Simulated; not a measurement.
# Cu4O8H8, r2SCAN +U: a self-consistent calculation at fixed positions

Program: an electronic-structure code (development build), plane waves with its own PAW datasets. The cell is a slab in vacuum. It was generated, and needn't be a real material.

## Input

Lengths are in Å, energies in eV and positions fractional. Keys for the starting density, mixing and convergence are left out.

```yaml
crystal:
  lattice:
    - [2.870977, 0.0, 0.0]
    - [1.940597, 7.550785, 0.0]
    - [0.0, 0.0, 23.67547523]
  atoms:
    - { symbol: Cu, position: [0.016811, 0.051773, 0.47421705], spin: 1.0 }
    - { symbol: Cu, position: [0.80832, 0.540313, 0.6409787], spin: -1.0 }
    - { symbol: Cu, position: [0.702688, 0.675713, 0.44086713], spin: 1.0 }
    - { symbol: Cu, position: [0.466362, 0.159051, 0.60339949], spin: -1.0 }
    - { symbol: O, position: [0.50929, 0.163574, 0.43075069] }
    - { symbol: O, position: [0.268912, 0.655682, 0.59358756] }
    - { symbol: O, position: [0.258237, 0.537212, 0.47788971] }
    - { symbol: O, position: [0.054305, 0.012829, 0.64021031] }
    - { symbol: O, position: [0.775714, 0.462561, 0.35902131] }
    - { symbol: O, position: [0.592884, 0.954071, 0.52508043] }
    - { symbol: O, position: [0.144346, 0.803132, 0.408753] }
    - { symbol: O, position: [0.894131, 0.304191, 0.57248714] }
    - { symbol: H, position: [0.386154, 0.140282, 0.38927433] }
    - { symbol: H, position: [0.252658, 0.646798, 0.55536036] }
    - { symbol: H, position: [0.34191, 0.407997, 0.46975689] }
    - { symbol: H, position: [0.14969, 0.887281, 0.62895015] }
    - { symbol: H, position: [0.824176, 0.363002, 0.39026366] }
    - { symbol: H, position: [0.637196, 0.853963, 0.55751254] }
    - { symbol: H, position: [0.023298, 0.932209, 0.37343786] }
    - { symbol: H, position: [0.832656, 0.410296, 0.54316539] }
kpoints:
  mp_grid: { grid: [6, 3, 1], shift: [0.0, 0.5, 0.0] }
magnetization:
  spin_polarized: true
scf:
  occupations: { method: cold, width: 0.1638 }
hamiltonian:
  pseudopotentials: { kind: paw }
  xc: r2scan
  hubbard:
    projectors: all-electron-ortho-atomic
    sites: [{ species: Cu, l: d, u_eff: 4.74 }]
efield:
  axis: 3
  dipole_correction: true
  amplitude: -0.113
basis:
  ecutwfc: 500
```

## Result

- Free energy: -31187.4631 eV per cell, -1559.3732 eV per atom (its zero depends on the PAW datasets)
- Energy extrapolated to zero smearing: -31187.4648 eV per cell
- Valence electrons: 132
- k-points at the start of the run: 10
- Spin: collinear
- Total spin moment of the cell: about 2.0 μB

Electrons near each atom are the smooth valence density's integral over a sphere (radii in Å: Cu 1.40, O 0.95, H 0.66). The spheres may overlap, only waves up to 11 Å⁻¹ are summed, and the values aren't ionic charges. The spin moments are the program's own, from other spheres that don't overlap.

| Atom | Electrons | Spin moment, μB |
|---|---|---|
| Cu 1 | 18.83 | 0.73 |
| Cu 2 | 18.36 | 0.06 |
| Cu 3 | 19.07 | 0.74 |
| Cu 4 | 18.79 | -0.72 |
| O 5 | 5.80 | 0.06 |
| O 6 | 5.90 | 0.03 |
| O 7 | 5.86 | 0.05 |
| O 8 | 5.82 | -0.06 |
| O 9 | 5.48 | 0.34 |
| O 10 | 5.77 | 0.07 |
| O 11 | 5.68 | 0.07 |
| O 12 | 5.79 | -0.05 |
| H 13 | 0.81 | 0.00 |
| H 14 | 1.21 | 0.00 |
| H 15 | 0.98 | 0.00 |
| H 16 | 1.00 | 0.00 |
| H 17 | 0.86 | -0.01 |
| H 18 | 0.79 | 0.01 |
| H 19 | 0.55 | 0.02 |
| H 20 | 0.82 | -0.01 |

Long-wave Fourier components of the smooth valence density, as its integral over the cell times exp(-iG·r), in electrons:

| h k l | d, Å | Re | Im |
|---|---|---|---|
| 0 0 1 | 23.675 | -110 | 16.0 |
| 0 0 2 | 11.838 | 57.1 | -17.7 |
| 0 0 3 | 7.892 | -2.24 | 1.28 |
| 0 1 0 | 7.551 | 0.98 | 0.87 |
| 0 1 1 | 7.194 | 3.58 | -2.91 |
| 0 1 -1 | 7.194 | -14.4 | 0.53 |
| 0 1 2 | 6.366 | -1.91 | 3.85 |
| 0 1 -2 | 6.366 | 31.4 | 0.40 |
| 0 0 4 | 5.919 | -28.7 | 24.4 |
| 0 1 3 | 5.456 | 0.33 | -3.24 |
| 0 1 -3 | 5.456 | -41.9 | -3.62 |
| 0 0 5 | 4.735 | 28.9 | -44.5 |
| 0 1 4 | 4.658 | -2.32 | 2.05 |
| 0 1 -4 | 4.658 | 37.9 | 6.72 |

This state isn't known to be the ground state.
